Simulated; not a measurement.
# Cl8Cu2Cs4, a composed functional: a self-consistent calculation at fixed positions

Program: an electronic-structure code (development build), plane waves with its own PAW datasets. The cell is a slab in vacuum. It was generated, and needn't be a real material.

## Input

Lengths are in Å, energies in eV and positions fractional. Keys for the starting density, mixing and convergence are left out.

```yaml
crystal:
  lattice:
    - [7.129759, 0.0, 0.0]
    - [0.239958, 7.314001, 0.0]
    - [0.0, 0.0, 16.096095]
  atoms:
    - { symbol: Cl, position: [0.050198, 0.753523, 0.376935] }
    - { symbol: Cl, position: [0.512737, 0.255396, 0.089724] }
    - { symbol: Cl, position: [0.013929, 0.754454, 0.095219] }
    - { symbol: Cl, position: [0.544898, 0.260466, 0.381896] }
    - { symbol: Cl, position: [0.791779, 0.990599, 0.233339] }
    - { symbol: Cl, position: [0.290465, 0.008909, 0.235936] }
    - { symbol: Cl, position: [0.267779, 0.514287, 0.238303] }
    - { symbol: Cl, position: [0.759963, 0.479124, 0.231992] }
    - { symbol: Cu, position: [0.04248, 0.762005, 0.233232] }
    - { symbol: Cu, position: [0.528731, 0.248638, 0.23252] }
    - { symbol: Cs, position: [0.022628, 0.258883, 0.101823] }
    - { symbol: Cs, position: [0.551523, 0.777106, 0.370554] }
    - { symbol: Cs, position: [0.064167, 0.246368, 0.371389] }
    - { symbol: Cs, position: [0.51791, 0.747945, 0.101149] }
kpoints:
  mp_grid: { grid: [3, 3, 1], shift: [0.5, 0.5, 0.0] }
magnetization:
  spin_polarized: false
scf:
  occupations: { method: methfessel_paxton, width: 0.2504 }
  lower_state_search: "off"
hamiltonian:
  pseudopotentials: { kind: paw }
  xc: { exchange: rpbe, correlation: lyp }
basis:
  ecutwfc: 420
```

## Result

- Free energy: -44659.3640 eV per cell, -3189.9546 eV per atom (its zero depends on the PAW datasets)
- Energy extrapolated to zero smearing: -44659.3431 eV per cell
- Valence electrons: 130
- k-points at the start of the run: 5
- Spin: not polarised

Electrons near each atom are the smooth valence density's integral over a sphere (radii in Å: Cl 1.28, Cu 1.40, Cs 1.40). The spheres may overlap, only waves up to 11 Å⁻¹ are summed, and the values aren't ionic charges.

| Atom | Electrons |
|---|---|
| Cl 1 | 6.22 |
| Cl 2 | 6.22 |
| Cl 3 | 6.24 |
| Cl 4 | 6.21 |
| Cl 5 | 6.26 |
| Cl 6 | 6.28 |
| Cl 7 | 6.26 |
| Cl 8 | 6.26 |
| Cu 9 | 18.47 |
| Cu 10 | 18.32 |
| Cs 11 | 6.71 |
| Cs 12 | 6.70 |
| Cs 13 | 6.70 |
| Cs 14 | 6.71 |

Long-wave Fourier components of the smooth valence density, as its integral over the cell times exp(-iG·r), in electrons:

| h k l | d, Å | Re | Im |
|---|---|---|---|
| 0 0 1 | 16.096 | 10.1 | -104 |
| 0 0 2 | 8.048 | -51.2 | -10.9 |
| 0 1 0 | 7.314 | 2.11 | -0.42 |
| 1 0 0 | 7.126 | -0.93 | -2.44 |
| 0 1 1 | 6.659 | -0.93 | -2.00 |
| 0 1 -1 | 6.659 | -0.88 | 1.99 |
| 1 0 1 | 6.516 | -2.14 | 0.94 |
| 1 0 -1 | 6.516 | 2.20 | -0.02 |
| 0 1 2 | 5.413 | -1.70 | 0.45 |
| 0 1 -2 | 5.413 | -1.66 | -1.51 |
| 0 0 3 | 5.365 | -6.60 | 14.6 |
| 1 0 2 | 5.335 | 0.57 | 1.38 |
| 1 0 -2 | 5.335 | -0.94 | 1.75 |
| 1 1 0 | 5.190 | 7.93 | 32.4 |

This state isn't known to be the ground state.
